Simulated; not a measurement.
# Hg4Se3SCu4Cl4, a composed functional: a self-consistent calculation at fixed positions

Program: an electronic-structure code (development build), plane waves with its own PAW datasets. The cell is a crystal's, with a point defect. It was generated, and needn't be a real material.

## Input

Lengths are in Å, energies in eV and positions fractional. Keys for the starting density, mixing and convergence are left out.

```yaml
crystal:
  lattice:
    - [6.856262, -0.006897, -0.096899]
    - [-0.012669, 12.425707, -0.223926]
    - [-0.059339, -0.074652, 4.206535]
  atoms:
    - { symbol: Hg, position: [0.101756, 0.261196, 0.996344] }
    - { symbol: Hg, position: [0.894006, 0.746024, 0.996132] }
    - { symbol: Hg, position: [0.61091, 0.240968, 0.988951] }
    - { symbol: Hg, position: [0.396305, 0.759017, 0.014913] }
    - { symbol: Se, position: [0.347258, 0.11461, 0.00783] }
    - { symbol: Se, position: [0.659656, 0.88316, 0.011009] }
    - { symbol: Se, position: [0.835942, 0.388748, 0.007699] }
    - { symbol: S, position: [0.162062, 0.608694, 0.001725] }
    - { symbol: Cu, position: [0.255862, 0.051199, 0.486673] }
    - { symbol: Cu, position: [0.755842, 0.948177, 0.501381] }
    - { symbol: Cu, position: [0.756866, 0.447668, 0.475699] }
    - { symbol: Cu, position: [0.250515, 0.555072, 0.495161] }
    - { symbol: Cl, position: [0.358766, 0.379061, 0.506723] }
    - { symbol: Cl, position: [0.64612, 0.616838, 0.486776] }
    - { symbol: Cl, position: [0.860312, 0.12255, 0.449355] }
    - { symbol: Cl, position: [0.145237, 0.873683, 0.485203] }
kpoints:
  mp_grid: { grid: [3, 2, 4], shift: [0.0, 0.5, 0.5] }
magnetization:
  spin_polarized: false
scf:
  occupations: { method: fermi_dirac }
  lower_state_search: "off"
hamiltonian:
  pseudopotentials: { kind: paw }
  xc: { exchange: { b88: 0.74, pbe: 0.26 }, correlation: pbe }
basis:
  ecutwfc: 420
```

## Result

- Free energy: -103574.7390 eV per cell, -6473.4212 eV per atom (its zero depends on the PAW datasets)
- Energy extrapolated to zero smearing: -103574.7387 eV per cell
- Valence electrons: 238
- k-points at the start of the run: 12
- Spin: not polarised

Electrons near each atom are the smooth valence density's integral over a sphere (radii in Å: Hg 1.40, Se 1.40, S 1.32, Cu 1.40, Cl 1.28). The spheres may overlap, only waves up to 11 Å⁻¹ are summed, and the values aren't ionic charges.

| Atom | Electrons |
|---|---|
| Hg 1 | 18.65 |
| Hg 2 | 18.63 |
| Hg 3 | 18.70 |
| Hg 4 | 18.62 |
| Se 5 | 15.30 |
| Se 6 | 15.40 |
| Se 7 | 15.42 |
| S 8 | 5.38 |
| Cu 9 | 18.55 |
| Cu 10 | 18.56 |
| Cu 11 | 18.75 |
| Cu 12 | 18.52 |
| Cl 13 | 6.22 |
| Cl 14 | 6.24 |
| Cl 15 | 6.22 |
| Cl 16 | 6.21 |

Long-wave Fourier components of the smooth valence density, as its integral over the cell times exp(-iG·r), in electrons:

| h k l | d, Å | Re | Im |
|---|---|---|---|
| 0 1 0 | 12.420 | 7.08 | -5.87 |
| 1 0 0 | 6.854 | -4.82 | 9.54 |
| 0 2 0 | 6.210 | -6.45 | 10.6 |
| 1 -1 0 | 6.008 | -8.29 | -2.47 |
| 1 1 0 | 5.994 | -16.5 | -9.15 |
| 1 -2 0 | 4.608 | 56.8 | -6.46 |
| 1 2 0 | 4.596 | -57.8 | 7.73 |
| 0 0 1 | 4.203 | 19.2 | -8.29 |
| 0 3 0 | 4.140 | -6.92 | -7.72 |
| 0 1 -1 | 4.025 | 5.85 | -5.90 |
| 0 1 1 | 3.939 | 7.44 | -6.39 |
| 1 0 -1 | 3.629 | -6.38 | 8.66 |
| 1 -3 0 | 3.548 | 16.1 | 4.19 |
| 0 2 -1 | 3.540 | -99.7 | 13.8 |

This state isn't known to be the ground state.
